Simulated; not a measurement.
# SnYb8O6, r2SCAN: a self-consistent calculation at fixed positions

Program: an electronic-structure code (development build), plane waves with its own PAW datasets. The cell is a known structure type with other elements put in, at an estimated volume. It was generated, and needn't be a real material.

## Input

Lengths are in Å, energies in eV and positions fractional. Keys for the starting density, mixing and convergence are left out.

```yaml
crystal:
  lattice:
    - [3.211867, 5.563114, 0.0]
    - [-3.211867, 5.563114, 0.0]
    - [0.0, -3.708743, 5.982867]
  atoms:
    - { symbol: Sn, position: [0.0, 0.0, 0.0] }
    - { symbol: Yb, position: [0.44, 0.11, 0.33] }
    - { symbol: Yb, position: [0.78, 0.44, 0.33] }
    - { symbol: Yb, position: [0.11, 0.78, 0.33] }
    - { symbol: Yb, position: [0.56, 0.89, 0.67] }
    - { symbol: Yb, position: [0.22, 0.56, 0.67] }
    - { symbol: Yb, position: [0.89, 0.22, 0.67] }
    - { symbol: Yb, position: [0.33, 0.33, 0.99] }
    - { symbol: Yb, position: [0.67, 0.67, 0.01] }
    - { symbol: O, position: [0.393, 0.773, 0.249] }
    - { symbol: O, position: [0.083, 0.393, 0.249] }
    - { symbol: O, position: [0.773, 0.083, 0.249] }
    - { symbol: O, position: [0.607, 0.227, 0.751] }
    - { symbol: O, position: [0.917, 0.607, 0.751] }
    - { symbol: O, position: [0.227, 0.917, 0.751] }
kpoints:
  mp_grid: { grid: [4, 4, 3], shift: [0.0, 0.0, 0.0] }
magnetization:
  spin_polarized: false
scf:
  occupations: { method: fermi_dirac }
  lower_state_search: standard
hamiltonian:
  pseudopotentials: { kind: paw }
  xc: r2scan
basis:
  ecutwfc: 500
```

## Result

- Free energy: -119901.7354 eV per cell, -7993.4490 eV per atom (its zero depends on the PAW datasets)
- Energy extrapolated to zero smearing: -119901.5513 eV per cell
- Valence electrons: 242
- k-points at the start of the run: 26
- Spin: not polarised

Electrons near each atom are the smooth valence density's integral over a sphere (radii in Å: Sn 1.40, Yb 1.40, O 0.95). The spheres may overlap, only waves up to 11 Å⁻¹ are summed, and the values aren't ionic charges.

| Atom | Electrons |
|---|---|
| Sn 1 | 12.49 |
| Yb 2 | 22.61 |
| Yb 3 | 22.61 |
| Yb 4 | 22.61 |
| Yb 5 | 22.61 |
| Yb 6 | 22.61 |
| Yb 7 | 22.61 |
| Yb 8 | 22.34 |
| Yb 9 | 22.34 |
| O 10 | 5.78 |
| O 11 | 5.77 |
| O 12 | 5.78 |
| O 13 | 5.78 |
| O 14 | 5.77 |
| O 15 | 5.78 |

Long-wave Fourier components of the smooth valence density, as its integral over the cell times exp(-iG·r), in electrons:

| h k l | d, Å | Re | Im |
|---|---|---|---|
| 0 0 1 | 5.983 | -7.23 | 0.00 |
| 0 1 0 | 5.314 | -4.91 | 0.00 |
| 1 0 0 | 5.314 | -4.91 | 0.00 |
| 1 1 -1 | 5.314 | -4.91 | 0.00 |
| 0 1 -1 | 4.728 | -8.94 | 0.00 |
| 1 0 -1 | 4.728 | -8.94 | 0.00 |
| 1 1 0 | 4.728 | -8.94 | 0.00 |
| 0 1 1 | 3.493 | -8.37 | 0.00 |
| 1 1 -2 | 3.493 | -8.37 | 0.00 |
| 1 0 1 | 3.493 | -8.36 | 0.00 |
| 1 2 -1 | 3.212 | -21.9 | 0.00 |
| 1 -1 0 | 3.212 | -21.9 | 0.00 |
| 2 1 -1 | 3.212 | -21.9 | 0.00 |
| 0 1 -2 | 3.016 | -14.4 | 0.00 |

This state isn't known to be the ground state.
